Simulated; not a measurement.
# Th2Br8, PBE: a self-consistent calculation at fixed positions

Program: an electronic-structure code (development build), plane waves with its own PAW datasets. The cell matches entry 1536154 of the Crystallography Open Database, at 1.050 times its volume per atom.

## Input

Lengths are in Å, energies in eV and positions fractional. Keys for the starting density, mixing and convergence are left out.

```yaml
crystal:
  lattice:
    - [-4.545668, 4.545668, 4.029865]
    - [4.545668, -4.545668, 4.029865]
    - [4.545668, 4.545668, -4.029865]
  atoms:
    - { symbol: Th, position: [0.0, 0.0, 0.0] }
    - { symbol: Th, position: [0.75, 0.25, 0.5] }
    - { symbol: Br, position: [0.195, 0.917, 0.278] }
    - { symbol: Br, position: [0.667, 0.889, 0.222] }
    - { symbol: Br, position: [0.639, 0.917, 0.722] }
    - { symbol: Br, position: [0.667, 0.445, 0.778] }
    - { symbol: Br, position: [0.555, 0.333, 0.222] }
    - { symbol: Br, position: [0.083, 0.805, 0.722] }
    - { symbol: Br, position: [0.111, 0.333, 0.778] }
    - { symbol: Br, position: [0.083, 0.361, 0.278] }
kpoints:
  mp_grid: { grid: [3, 3, 3], shift: [0.0, 0.0, 0.0] }
magnetization:
  spin_polarized: false
scf:
  occupations: { method: fermi_dirac }
  lower_state_search: "off"
hamiltonian:
  pseudopotentials: { kind: paw }
  xc: pbe
basis:
  ecutwfc: 420
```

## Result

- Free energy: -48747.7352 eV per cell, -4874.7735 eV per atom (its zero depends on the PAW datasets)
- Energy extrapolated to zero smearing: -48747.7352 eV per cell
- Valence electrons: 80
- k-points at the start of the run: 6
- Spin: not polarised

Electrons near each atom are the smooth valence density's integral over a sphere (radii in Å: Th 1.40, Br 1.40). The spheres may overlap, only waves up to 11 Å⁻¹ are summed, and the values aren't ionic charges.

| Atom | Electrons |
|---|---|
| Th 1 | 8.72 |
| Th 2 | 8.72 |
| Br 3 | 6.20 |
| Br 4 | 6.20 |
| Br 5 | 6.20 |
| Br 6 | 6.20 |
| Br 7 | 6.20 |
| Br 8 | 6.20 |
| Br 9 | 6.20 |
| Br 10 | 6.20 |

Long-wave Fourier components of the smooth valence density, as its integral over the cell times exp(-iG·r), in electrons:

| h k l | d, Å | Re | Im |
|---|---|---|---|
| 0 1 0 | 6.031 | 10.1 | -10.1 |
| 0 1 -1 | 6.031 | 10.1 | 10.1 |
| 1 0 0 | 6.031 | 10.1 | 10.1 |
| 1 0 -1 | 6.031 | 10.1 | -10.1 |
| 1 -1 1 | 4.546 | 14.7 | 0.00 |
| 1 -1 -1 | 4.546 | 14.7 | 0.00 |
| 0 1 1 | 3.630 | 0.80 | 0.80 |
| 0 1 -2 | 3.630 | 0.80 | -0.80 |
| 1 0 1 | 3.630 | 0.80 | -0.80 |
| 1 0 -2 | 3.630 | 0.80 | 0.80 |
| 1 -2 0 | 3.630 | 0.80 | -0.80 |
| 1 -2 1 | 3.630 | 0.80 | 0.80 |
| 2 -1 0 | 3.630 | 0.80 | -0.80 |
| 2 -1 -1 | 3.630 | 0.80 | 0.80 |

This state isn't known to be the ground state.
